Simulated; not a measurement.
# Pt3, a composed functional: a self-consistent calculation at fixed positions

Program: an electronic-structure code (development build), plane waves with its own PAW datasets. The cell is a crystal's, with a point defect. It was generated, and needn't be a real material.

## Input

Lengths are in Å, energies in eV and positions fractional. Keys for the starting density, mixing and convergence are left out.

```yaml
crystal:
  lattice:
    - [3.942165, 0.006153, -0.007797]
    - [0.006153, 3.977377, -0.044227]
    - [-0.007797, -0.044227, 3.959364]
  atoms:
    - { symbol: Pt, position: [0.944476, 0.461232, 0.478177] }
    - { symbol: Pt, position: [0.540883, 0.974677, 0.506485] }
    - { symbol: Pt, position: [0.370174, 0.49297, 0.969121] }
kpoints:
  mp_grid: { grid: [5, 5, 5], shift: [0.5, 0.5, 0.0] }
magnetization:
  spin_polarized: false
scf:
  occupations: { method: fermi_dirac, width: 0.1312 }
  lower_state_search: "off"
hamiltonian:
  pseudopotentials: { kind: paw }
  xc: { exchange: r2scan, correlation: pbesol }
basis:
  ecutwfc: 500
```

## Result

- Free energy: -37649.5285 eV per cell, -12549.8428 eV per atom (its zero depends on the PAW datasets)
- Energy extrapolated to zero smearing: -37649.4259 eV per cell
- Valence electrons: 54
- k-points at the start of the run: 63
- Spin: not polarised

Electrons near each atom are the smooth valence density's integral over a sphere (radii in Å: Pt 1.40). The spheres may overlap, only waves up to 11 Å⁻¹ are summed, and the values aren't ionic charges.

| Atom | Electrons |
|---|---|
| Pt 1 | 16.97 |
| Pt 2 | 16.87 |
| Pt 3 | 16.84 |

Long-wave Fourier components of the smooth valence density, as its integral over the cell times exp(-iG·r), in electrons:

| h k l | d, Å | Re | Im |
|---|---|---|---|
| 0 1 0 | 3.977 | -13.0 | -1.68 |
| 0 0 1 | 3.959 | -13.3 | 1.31 |
| 1 0 0 | 3.942 | -9.40 | -1.73 |
| 0 1 -1 | 2.837 | -9.98 | 0.60 |
| 1 1 0 | 2.804 | -11.9 | 3.02 |
| 1 0 -1 | 2.799 | -8.23 | -10.2 |
| 1 -1 0 | 2.795 | -12.0 | 10.1 |
| 1 0 1 | 2.788 | -4.62 | -16.2 |
| 0 1 1 | 2.775 | -10.4 | 0.16 |
| 1 1 -1 | 2.308 | 21.5 | 8.02 |
| 1 -1 1 | 2.297 | 19.4 | 4.94 |
| 1 -1 -1 | 2.270 | 21.6 | 1.15 |
| 1 1 1 | 2.268 | 17.4 | 10.9 |
| 0 2 0 | 1.988 | 18.0 | 5.54 |

This state isn't known to be the ground state.
